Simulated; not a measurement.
# AsS2Li, r2SCAN: a self-consistent calculation at fixed positions

Program: an electronic-structure code (development build), plane waves with its own PAW datasets. The cell is a crystal's, with a point defect. It was generated, and needn't be a real material.

## Input

Lengths are in Å, energies in eV and positions fractional. Keys for the starting density, mixing and convergence are left out.

```yaml
crystal:
  lattice:
    - [1.791999, 3.107934, 0.0091]
    - [-1.785995, 3.104468, 0.006393]
    - [0.004716, 0.015581, 6.23013]
  atoms:
    - { symbol: As, position: [0.938758, 0.026851, 0.969801] }
    - { symbol: S, position: [0.43633, 0.232468, 0.25895] }
    - { symbol: S, position: [0.590947, 0.657134, 0.806968] }
    - { symbol: Li, position: [0.038992, 0.932653, 0.517189] }
kpoints:
  mp_grid: { grid: [6, 6, 3], shift: [0.0, 0.5, 0.5] }
magnetization:
  spin_polarized: false
scf:
  occupations: { method: cold, width: 0.2599 }
  lower_state_search: "off"
hamiltonian:
  pseudopotentials: { kind: paw }
  xc: r2scan
basis:
  ecutwfc: 500
```

## Result

- Free energy: -6882.0752 eV per cell, -1720.5188 eV per atom (its zero depends on the PAW datasets)
- Energy extrapolated to zero smearing: -6882.0752 eV per cell
- Valence electrons: 30
- k-points at the start of the run: 54
- Spin: not polarised

Electrons near each atom are the smooth valence density's integral over a sphere (radii in Å: As 1.40, S 1.32, Li 1.40). The spheres may overlap, only waves up to 11 Å⁻¹ are summed, and the values aren't ionic charges.

| Atom | Electrons |
|---|---|
| As 1 | 14.24 |
| S 2 | 5.30 |
| S 3 | 5.62 |
| Li 4 | 2.67 |

Long-wave Fourier components of the smooth valence density, as the integral over the cell of the density times exp(-iG·r), in electrons:

| h k l | d, Å | Re | Im |
|---|---|---|---|
| 0 0 1 | 6.230 | 12.0 | 2.30 |
| 0 0 2 | 3.115 | 6.30 | 5.54 |
| 1 1 0 | 3.106 | 10.4 | 2.15 |
| 1 0 0 | 3.103 | 6.30 | 3.77 |
| 0 1 0 | 3.098 | 10.4 | -1.29 |
| 1 1 1 | 2.785 | 11.2 | 3.86 |
| 1 0 1 | 2.782 | 3.73 | 6.50 |
| 0 1 1 | 2.775 | 3.33 | -0.99 |
| 1 1 -1 | 2.774 | 3.73 | -2.28 |
| 1 0 -1 | 2.773 | 9.04 | 2.21 |
| 0 1 -1 | 2.773 | 10.9 | -1.94 |
| 1 1 2 | 2.205 | 9.32 | 4.24 |
| 1 0 2 | 2.203 | 8.47 | 3.94 |
| 0 1 2 | 2.198 | 9.03 | 1.98 |

This state isn't known to be the ground state.
